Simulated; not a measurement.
# Cu3S3, PBE +U: a self-consistent calculation at fixed positions

Program: an electronic-structure code (development build), plane waves with its own PAW datasets. The cell is a known structure type with other elements put in, at an estimated volume. It was generated, and needn't be a real material.

## Input

Lengths are in Å, energies in eV and positions fractional. Keys for the starting density, mixing and convergence are left out.

```yaml
crystal:
  lattice:
    - [5.69772435, 0.0, 0.0]
    - [-2.55120689, 5.09464397, 0.0]
    - [-2.55120689, -4.13075916, 2.981991]
  atoms:
    - { symbol: Cu, position: [0.0, 0.33, 0.0], spin: 1.0 }
    - { symbol: Cu, position: [0.0, 0.0, 0.33], spin: -1.0 }
    - { symbol: Cu, position: [0.33, 0.0, 0.0], spin: -1.0 }
    - { symbol: S, position: [0.7, 0.7, 0.43], spin: 0.0 }
    - { symbol: S, position: [0.43, 0.7, 0.7], spin: 0.0 }
    - { symbol: S, position: [0.7, 0.43, 0.7], spin: 0.0 }
kpoints:
  mp_grid: { grid: [6, 6, 6], shift: [0.5, 0.5, 0.5] }
magnetization:
  spin_polarized: true
scf:
  occupations: { method: fermi_dirac, width: 0.0181 }
hamiltonian:
  pseudopotentials: { kind: paw }
  xc: pbe
  hubbard:
    projectors: all-electron-ortho-atomic
    sites: [{ species: Cu, l: d, u_eff: 5.65 }]
basis:
  ecutwfc: 420
```

## Result

- Free energy: -22577.6420 eV per cell, -3762.9403 eV per atom (its zero depends on the PAW datasets)
- Energy extrapolated to zero smearing: -22577.6382 eV per cell
- Valence electrons: 75
- k-points at the start of the run: 63
- Spin: collinear
- Total spin moment of the cell: about -0.2 μB

Electrons near each atom are the smooth valence density's integral over a sphere (radii in Å: Cu 1.40, S 1.32). The spheres may overlap, only waves up to 11 Å⁻¹ are summed, and the values aren't ionic charges. The spin moments are the program's own, from other spheres that don't overlap.

| Atom | Electrons | Spin moment, μB |
|---|---|---|
| Cu 1 | 18.88 | -0.02 |
| Cu 2 | 18.88 | -0.02 |
| Cu 3 | 18.88 | -0.02 |
| S 4 | 5.48 | -0.05 |
| S 5 | 5.48 | -0.05 |
| S 6 | 5.48 | -0.05 |

Long-wave Fourier components of the smooth valence density, as the integral over the cell of the density times exp(-iG·r), in electrons:

| h k l | d, Å | Re | Im |
|---|---|---|---|
| 1 0 -1 | 4.848 | 3.83 | 0.00 |
| 0 1 -1 | 4.848 | 3.83 | 0.00 |
| 1 -1 0 | 4.848 | 3.83 | 0.00 |
| 0 0 1 | 2.982 | 18.2 | -8.96 |
| 1 0 0 | 2.982 | 18.2 | -8.96 |
| 0 1 0 | 2.982 | 18.2 | -8.96 |
| 1 1 -2 | 2.799 | -23.9 | -31.6 |
| 2 -1 -1 | 2.799 | -23.9 | 31.6 |
| 1 -2 1 | 2.799 | -23.9 | -31.6 |
| 1 -1 1 | 2.540 | -20.8 | -13.0 |
| 1 1 -1 | 2.540 | -20.8 | -13.0 |
| 1 -1 -1 | 2.540 | -20.8 | 13.0 |
| 2 0 -2 | 2.424 | -2.47 | 0.00 |
| 0 2 -2 | 2.424 | -2.47 | 0.00 |

This state isn't known to be the ground state.
